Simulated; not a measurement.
# W2Cl8S2, revPBE: a self-consistent calculation at fixed positions

Program: an electronic-structure code (development build), plane waves with its own PAW datasets. The cell is strained, with displaced atoms. It was generated, and needn't be a real material.

## Input

Lengths are in Å, energies in eV and positions fractional. Keys for the starting density, mixing and convergence are left out.

```yaml
crystal:
  lattice:
    - [8.550428, -0.02416, 0.10051]
    - [-2.296183, 5.873948, -0.019292]
    - [-1.684397, -0.132197, 6.851312]
  atoms:
    - { symbol: W, position: [0.786312, 0.15647, 0.241097] }
    - { symbol: W, position: [0.233898, 0.879915, 0.737359] }
    - { symbol: Cl, position: [0.526029, 0.09486, 0.294593] }
    - { symbol: Cl, position: [0.496489, 0.934648, 0.709465] }
    - { symbol: Cl, position: [0.064297, 0.149397, 0.349603] }
    - { symbol: Cl, position: [0.935039, 0.88021, 0.664419] }
    - { symbol: S, position: [0.683677, 0.306381, 0.946962] }
    - { symbol: S, position: [0.284091, 0.710763, 0.04165] }
    - { symbol: Cl, position: [0.749636, 0.479559, 0.477964] }
    - { symbol: Cl, position: [0.299509, 0.515971, 0.590617] }
    - { symbol: Cl, position: [0.869074, 0.74556, 0.163056] }
    - { symbol: Cl, position: [0.127602, 0.282683, 0.845205] }
kpoints:
  mp_grid: { grid: [3, 3, 3], shift: [0.0, 0.0, 0.0] }
magnetization:
  spin_polarized: false
scf:
  occupations: { method: fermi_dirac }
  lower_state_search: "off"
hamiltonian:
  pseudopotentials: { kind: paw }
  xc: revpbe
basis:
  ecutwfc: 420
```

## Result

- Free energy: -31250.6852 eV per cell, -2604.2238 eV per atom (its zero depends on the PAW datasets)
- Energy extrapolated to zero smearing: -31250.5370 eV per cell
- Valence electrons: 96
- k-points at the start of the run: 14
- Spin: not polarised

Electrons near each atom are the smooth valence density's integral over a sphere (radii in Å: W 1.40, Cl 1.28, S 1.32). The spheres may overlap, only waves up to 11 Å⁻¹ are summed, and the values aren't ionic charges.

| Atom | Electrons |
|---|---|
| W 1 | 12.16 |
| W 2 | 12.14 |
| Cl 3 | 6.27 |
| Cl 4 | 6.30 |
| Cl 5 | 6.22 |
| Cl 6 | 6.15 |
| S 7 | 5.10 |
| S 8 | 5.07 |
| Cl 9 | 6.10 |
| Cl 10 | 6.11 |
| Cl 11 | 6.08 |
| Cl 12 | 6.07 |

Long-wave Fourier components of the smooth valence density, as its integral over the cell times exp(-iG·r), in electrons:

| h k l | d, Å | Re | Im |
|---|---|---|---|
| 1 0 0 | 7.763 | 6.68 | 0.78 |
| 0 0 1 | 6.871 | -4.84 | 2.94 |
| 0 1 0 | 5.866 | 16.3 | -3.16 |
| 1 0 -1 | 5.814 | -27.4 | 2.38 |
| 1 -1 0 | 5.797 | -14.5 | -0.55 |
| 1 -1 -1 | 4.785 | -12.1 | -0.24 |
| 1 0 1 | 4.664 | 25.5 | -2.55 |
| 0 1 -1 | 4.503 | 16.1 | 0.24 |
| 0 1 1 | 4.421 | -15.1 | 0.10 |
| 1 -1 1 | 4.145 | 0.70 | 1.74 |
| 1 1 0 | 4.031 | 13.5 | -1.26 |
| 2 -1 0 | 3.964 | 26.4 | 0.26 |
| 2 0 0 | 3.881 | -16.2 | 2.47 |
| 2 -1 -1 | 3.797 | -0.34 | 1.32 |

This state isn't known to be the ground state.
